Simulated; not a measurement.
# Zr4As2, r2SCAN: a self-consistent calculation at fixed positions

Program: an electronic-structure code (development build), plane waves with its own PAW datasets. The cell is a known structure type with other elements put in, at an estimated volume. It was generated, and needn't be a real material.

## Input

Lengths are in Å, energies in eV and positions fractional. Keys for the starting density, mixing and convergence are left out.

```yaml
crystal:
  lattice:
    - [0.0, 4.172087, 0.0]
    - [4.172087, 0.0, 0.0]
    - [2.086043, 2.086043, -7.010548]
  atoms:
    - { symbol: Zr, position: [0.5, 0.0, 0.0] }
    - { symbol: Zr, position: [0.0, 0.5, 0.0] }
    - { symbol: Zr, position: [0.328, 0.328, 0.344] }
    - { symbol: Zr, position: [0.672, 0.672, 0.656] }
    - { symbol: As, position: [0.135, 0.135, 0.73] }
    - { symbol: As, position: [0.865, 0.865, 0.27] }
kpoints:
  mp_grid: { grid: [5, 5, 3], shift: [0.5, 0.5, 0.0] }
magnetization:
  spin_polarized: false
scf:
  occupations: { method: fermi_dirac }
  lower_state_search: "off"
hamiltonian:
  pseudopotentials: { kind: paw }
  xc: r2scan
basis:
  ecutwfc: 500
```

## Result

- Free energy: -26514.6516 eV per cell, -4419.1086 eV per atom (its zero depends on the PAW datasets)
- Energy extrapolated to zero smearing: -26514.5825 eV per cell
- Valence electrons: 78
- k-points at the start of the run: 24
- Spin: not polarised

Electrons near each atom are the smooth valence density's integral over a sphere (radii in Å: Zr 1.40, As 1.40). The spheres may overlap, only waves up to 11 Å⁻¹ are summed, and the values aren't ionic charges.

| Atom | Electrons |
|---|---|
| Zr 1 | 10.29 |
| Zr 2 | 10.29 |
| Zr 3 | 9.94 |
| Zr 4 | 9.94 |
| As 5 | 14.40 |
| As 6 | 14.40 |

Long-wave Fourier components of the smooth valence density, as the integral over the cell of the density times exp(-iG·r), in electrons:

| h k l | d, Å | Re | Im |
|---|---|---|---|
| 0 0 1 | 7.011 | 5.86 | 0.00 |
| 0 1 0 | 3.999 | 8.16 | 0.00 |
| 1 0 0 | 3.999 | 8.16 | 0.00 |
| 0 1 1 | 3.999 | 8.16 | 0.00 |
| 1 0 1 | 3.999 | 8.16 | 0.00 |
| 0 0 2 | 3.505 | -12.5 | 0.00 |
| 0 1 2 | 3.112 | -5.06 | 0.00 |
| 0 1 -1 | 3.112 | -5.06 | 0.00 |
| 1 0 2 | 3.112 | -5.06 | 0.00 |
| 1 0 -1 | 3.112 | -5.06 | 0.00 |
| 1 -1 0 | 2.950 | 20.0 | 0.00 |
| 1 1 1 | 2.950 | 20.0 | 0.00 |
| 1 1 0 | 2.719 | -18.6 | 0.00 |
| 1 1 2 | 2.719 | -18.6 | 0.00 |

This state isn't known to be the ground state.
